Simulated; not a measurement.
# Li4Sb8, PBE: a self-consistent calculation at fixed positions

Program: an electronic-structure code (development build), plane waves with its own PAW datasets. The cell is a slab in vacuum. It was generated, and needn't be a real material.

## Input

Lengths are in Å, energies in eV and positions fractional. Keys for the starting density, mixing and convergence are left out.

```yaml
crystal:
  lattice:
    - [6.66337, 0.0, 0.0]
    - [0.047992, -5.98604, 0.0]
    - [0.0, 0.0, 16.514381]
  atoms:
    - { symbol: Li, position: [0.999002, 0.015097, 0.149386] }
    - { symbol: Li, position: [0.993127, 0.000782, 0.333304] }
    - { symbol: Li, position: [0.505247, 0.490871, 0.060637] }
    - { symbol: Li, position: [0.484716, 0.525977, 0.236844] }
    - { symbol: Sb, position: [0.360474, 0.195032, 0.142709] }
    - { symbol: Sb, position: [0.341278, 0.186392, 0.337725] }
    - { symbol: Sb, position: [0.632685, 0.837762, 0.143343] }
    - { symbol: Sb, position: [0.629435, 0.797864, 0.342394] }
    - { symbol: Sb, position: [0.139226, 0.672476, 0.055419] }
    - { symbol: Sb, position: [0.12047, 0.682805, 0.239246] }
    - { symbol: Sb, position: [0.840549, 0.309813, 0.048322] }
    - { symbol: Sb, position: [0.861855, 0.319837, 0.251486] }
kpoints:
  mp_grid: { grid: [3, 3, 1], shift: [0.0, 0.5, 0.0] }
magnetization:
  spin_polarized: false
scf:
  occupations: { method: fermi_dirac }
  lower_state_search: "off"
hamiltonian:
  pseudopotentials: { kind: paw }
  xc: pbe
basis:
  ecutwfc: 420
```

## Result

- Free energy: -52692.6694 eV per cell, -4391.0558 eV per atom (its zero depends on the PAW datasets)
- Energy extrapolated to zero smearing: -52692.5518 eV per cell
- Valence electrons: 132
- k-points at the start of the run: 5
- Spin: not polarised

Electrons near each atom are the smooth valence density's integral over a sphere (radii in Å: Li 1.40, Sb 1.40). The spheres may overlap, only waves up to 11 Å⁻¹ are summed, and the values aren't ionic charges.

| Atom | Electrons |
|---|---|
| Li 1 | 3.19 |
| Li 2 | 3.00 |
| Li 3 | 3.12 |
| Li 4 | 3.16 |
| Sb 5 | 13.11 |
| Sb 6 | 12.97 |
| Sb 7 | 13.07 |
| Sb 8 | 12.98 |
| Sb 9 | 13.00 |
| Sb 10 | 13.12 |
| Sb 11 | 13.01 |
| Sb 12 | 13.07 |

Long-wave Fourier components of the smooth valence density, as its integral over the cell times exp(-iG·r), in electrons:

| h k l | d, Å | Re | Im |
|---|---|---|---|
| 0 0 1 | 16.514 | 34.4 | -95.4 |
| 0 0 2 | 8.257 | -26.5 | -22.9 |
| 1 0 0 | 6.663 | 0.15 | 0.11 |
| 1 0 1 | 6.179 | 9.86 | 3.96 |
| 1 0 -1 | 6.179 | 11.6 | -2.62 |
| 0 1 0 | 5.986 | -1.54 | -1.21 |
| 0 1 1 | 5.628 | -10.4 | -3.99 |
| 0 1 -1 | 5.628 | -10.1 | 1.31 |
| 0 0 3 | 5.505 | 14.5 | -10.5 |
| 1 0 2 | 5.185 | 2.56 | -4.45 |
| 1 0 -2 | 5.185 | 4.24 | 7.65 |
| 0 1 2 | 4.846 | -4.94 | 4.94 |
| 0 1 -2 | 4.846 | -5.23 | -6.66 |
| 1 1 0 | 4.471 | -14.7 | 0.21 |

This state isn't known to be the ground state.
